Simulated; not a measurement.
# B, r2SCAN0: a self-consistent calculation at fixed positions

Program: an electronic-structure code (development build), plane waves with its own PAW datasets. The cell is a known structure type with other elements put in, then strained and with its atoms displaced. It was generated, and needn't be a real material.

## Input

Lengths are in Å, energies in eV and positions fractional. Keys for the starting density, mixing and convergence are left out.

```yaml
crystal:
  lattice:
    - [-1.256512, 1.23744, 1.078314]
    - [1.227511, -1.262431, 1.073445]
    - [1.20205, 1.20797, -1.108668]
  atoms:
    - { symbol: B, position: [0.994237, 0.959053, 0.99608] }
kpoints:
  mp_grid: { grid: [7, 7, 7], shift: [0, 0, 0] }
magnetization:
  spin_polarized: false
scf:
  occupations: { method: fermi_dirac }
hamiltonian:
  pseudopotentials: { kind: paw }
  xc: r2scan0
basis:
  ecutwfc: 500
```

## Result

The hybrid ran on the mesh above. Its free energy and density were then corrected to a 11×11×10 mesh, by adding the change that an r2SCAN run showed between the two meshes.

- Free energy: -154.7041 eV per cell, -154.7041 eV per atom (its zero depends on the PAW datasets)
- Valence electrons: 3
- k-points at the start of the run: 172
- Spin: not polarised

Electrons near each atom are the smooth valence density's integral over a sphere (radii in Å: B 1.15). The spheres may overlap, only waves up to 11 Å⁻¹ are summed, and the values aren't ionic charges.

| Atom | Electrons |
|---|---|
| B 1 | 3.06 |

Long-wave Fourier components of the smooth valence density, as its integral over the cell times exp(-iG·r), in electrons:

| h k l | d, Å | Re | Im |
|---|---|---|---|
| 1 -1 0 | 1.762 | 0.22 | -0.05 |
| 0 0 1 | 1.684 | 0.13 | 0.00 |
| 0 1 -1 | 1.635 | 0.10 | 0.02 |
| 1 0 -1 | 1.633 | 0.11 | 0.00 |
| 1 0 0 | 1.595 | 0.06 | 0.00 |
| 0 1 0 | 1.587 | 0.05 | 0.01 |
| 1 -1 1 | 1.222 | -0.07 | 0.01 |
| 1 -1 -1 | 1.214 | -0.07 | 0.02 |
| 1 1 -1 | 1.075 | -0.05 | -0.01 |
| 1 -2 1 | 0.991 | -0.04 | 0.02 |
| 2 -1 -1 | 0.990 | -0.04 | 0.01 |
| 2 -1 0 | 0.984 | -0.04 | 0.01 |
| 1 -2 0 | 0.978 | -0.04 | 0.02 |
| 0 1 -2 | 0.973 | -0.04 | -0.01 |

This state isn't known to be the ground state.
